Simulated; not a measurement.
# Ba8Ge4Ga4N4, revPBE: a self-consistent calculation at fixed positions

Program: an electronic-structure code (development build), plane waves with its own PAW datasets. The cell is strained, with displaced atoms. It was generated, and needn't be a real material.

## Input

Lengths are in Å, energies in eV and positions fractional. Keys for the starting density, mixing and convergence are left out.

```yaml
crystal:
  lattice:
    - [6.986287, 3.983268, -0.075079]
    - [-7.044622, 4.083712, 0.115615]
    - [-3.031223, 0.0633, 8.763652]
  atoms:
    - { symbol: Ba, position: [0.036492, 0.227516, 0.049604] }
    - { symbol: Ba, position: [0.500431, 0.730038, 0.038592] }
    - { symbol: Ba, position: [0.535448, 0.263845, 0.960337] }
    - { symbol: Ba, position: [0.970098, 0.769436, 0.949004] }
    - { symbol: Ba, position: [0.034264, 0.230911, 0.595418] }
    - { symbol: Ba, position: [0.571847, 0.729412, 0.634618] }
    - { symbol: Ba, position: [0.46613, 0.280568, 0.381654] }
    - { symbol: Ba, position: [0.955313, 0.783959, 0.384394] }
    - { symbol: Ge, position: [0.799054, 0.489438, 0.696983] }
    - { symbol: Ge, position: [0.304218, 0.960189, 0.686172] }
    - { symbol: Ge, position: [0.687666, 0.022157, 0.303961] }
    - { symbol: Ge, position: [0.191096, 0.519982, 0.288292] }
    - { symbol: Ga, position: [0.871077, 0.379951, 0.27546] }
    - { symbol: Ga, position: [0.346084, 0.906622, 0.251903] }
    - { symbol: Ga, position: [0.654439, 0.112814, 0.780631] }
    - { symbol: Ga, position: [0.146073, 0.622245, 0.750564] }
    - { symbol: "N", position: [0.219609, 0.040059, 0.152499] }
    - { symbol: "N", position: [0.738925, 0.538136, 0.174192] }
    - { symbol: "N", position: [0.287993, 0.457611, 0.824377] }
    - { symbol: "N", position: [0.736959, 0.949026, 0.827662] }
kpoints:
  mp_grid: { grid: [3, 3, 2], shift: [0.5, 0.0, 0.0] }
magnetization:
  spin_polarized: false
scf:
  occupations: { method: fermi_dirac }
  lower_state_search: "off"
hamiltonian:
  pseudopotentials: { kind: paw }
  xc: revpbe
basis:
  ecutwfc: 420
```

## Result

- Free energy: -81543.0625 eV per cell, -4077.1531 eV per atom (its zero depends on the PAW datasets)
- Energy extrapolated to zero smearing: -81543.0245 eV per cell
- Valence electrons: 208
- k-points at the start of the run: 10
- Spin: not polarised

Electrons near each atom are the smooth valence density's integral over a sphere (radii in Å: Ba 1.40, Ge 1.40, Ga 1.40, N 1.02). The spheres may overlap, only waves up to 11 Å⁻¹ are summed, and the values aren't ionic charges.

| Atom | Electrons |
|---|---|
| Ba 1 | 7.48 |
| Ba 2 | 7.45 |
| Ba 3 | 7.43 |
| Ba 4 | 7.44 |
| Ba 5 | 7.41 |
| Ba 6 | 7.48 |
| Ba 7 | 7.43 |
| Ba 8 | 7.40 |
| Ge 9 | 13.08 |
| Ge 10 | 13.07 |
| Ge 11 | 13.09 |
| Ge 12 | 13.13 |
| Ga 13 | 12.58 |
| Ga 14 | 12.73 |
| Ga 15 | 12.98 |
| Ga 16 | 12.35 |
| N 17 | 4.89 |
| N 18 | 4.71 |
| N 19 | 4.63 |
| N 20 | 4.98 |

Long-wave Fourier components of the smooth valence density, as its integral over the cell times exp(-iG·r), in electrons:

| h k l | d, Å | Re | Im |
|---|---|---|---|
| 0 0 1 | 8.721 | 0.10 | -0.49 |
| 0 1 0 | 6.914 | 1.62 | 1.28 |
| 1 0 0 | 6.851 | 0.66 | 3.08 |
| 1 -1 0 | 6.599 | -45.2 | -0.79 |
| 1 -1 -1 | 6.413 | -1.26 | 1.42 |
| 0 1 1 | 5.988 | -5.19 | -1.27 |
| 1 0 -1 | 5.890 | 0.63 | 3.22 |
| 1 0 1 | 4.995 | -7.48 | -3.22 |
| 0 1 -1 | 4.985 | 8.02 | 1.24 |
| 1 -1 1 | 4.568 | 14.7 | 2.10 |
| 1 -1 -2 | 4.387 | 65.6 | 5.90 |
| 0 0 2 | 4.361 | -65.1 | 4.84 |
| 0 1 2 | 4.044 | 8.14 | -2.61 |
| 1 1 0 | 4.033 | -11.2 | -0.67 |

This state isn't known to be the ground state.
